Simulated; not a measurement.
# Si2Gd2, PBE +U: a self-consistent calculation at fixed positions

Program: an electronic-structure code (development build), plane waves with its own PAW datasets. The cell is a known structure type with other elements put in, at an estimated volume. It was generated, and needn't be a real material.

## Input

Lengths are in Å, energies in eV and positions fractional. Keys for the starting density, mixing and convergence are left out.

```yaml
crystal:
  lattice:
    - [3.74509506, 0.0, 0.0]
    - [0.0, 3.74509506, 0.0]
    - [0.0, 0.0, 7.49019013]
  atoms:
    - { symbol: Si, position: [0.0, 0.0, 0.0], spin: 0.0 }
    - { symbol: Si, position: [0.0, 0.0, 0.5], spin: 0.0 }
    - { symbol: Gd, position: [0.5, 0.5, 0.25], spin: 7.0 }
    - { symbol: Gd, position: [0.5, 0.5, 0.75], spin: -7.0 }
kpoints:
  mp_grid: { grid: [5, 5, 3], shift: [0.5, 0.5, 0.5] }
magnetization:
  spin_polarized: true
scf:
  occupations: { method: cold, width: 0.0165 }
hamiltonian:
  pseudopotentials: { kind: paw }
  xc: pbe
  hubbard: { projectors: atomic, sites: [{ species: Gd, l: f, u_eff: 4.18 }] }
basis:
  ecutwfc: 420
```

## Result

- Free energy: -19936.9789 eV per cell, -4984.2447 eV per atom (its zero depends on the PAW datasets)
- Energy extrapolated to zero smearing: -19936.9789 eV per cell
- Valence electrons: 44
- k-points at the start of the run: 12
- Spin: collinear
- Total spin moment of the cell: about 0.1 μB

Electrons near each atom are the smooth valence density's integral over a sphere (radii in Å: Si 1.40, Gd 1.40). The spheres may overlap, only waves up to 11 Å⁻¹ are summed, and the values aren't ionic charges. The spin moments are the program's own, from other spheres that don't overlap.

| Atom | Electrons | Spin moment, μB |
|---|---|---|
| Si 1 | 3.01 | 0.03 |
| Si 2 | 3.01 | 0.03 |
| Gd 3 | 15.60 | 7.25 |
| Gd 4 | 15.60 | -7.22 |

Long-wave Fourier components of the smooth valence density, as its integral over the cell times exp(-iG·r), in electrons:

| h k l | d, Å | Re | Im |
|---|---|---|---|
| 0 0 2 | 3.745 | -20.8 | 0.00 |
| 0 1 0 | 3.745 | -20.8 | 0.00 |
| 1 0 0 | 3.745 | -20.8 | 0.00 |
| 0 1 2 | 2.648 | 19.7 | 0.00 |
| 0 1 -2 | 2.648 | 19.7 | 0.00 |
| 1 0 2 | 2.648 | 19.7 | 0.00 |
| 1 0 -2 | 2.648 | 19.7 | 0.00 |
| 1 1 0 | 2.648 | 19.7 | 0.00 |
| 1 -1 0 | 2.648 | 19.7 | 0.00 |
| 1 1 2 | 2.162 | -14.5 | 0.00 |
| 1 1 -2 | 2.162 | -14.5 | 0.00 |
| 1 -1 2 | 2.162 | -14.5 | 0.00 |
| 1 -1 -2 | 2.162 | -14.5 | 0.00 |
| 0 0 4 | 1.873 | 11.6 | 0.00 |

This state isn't known to be the ground state.
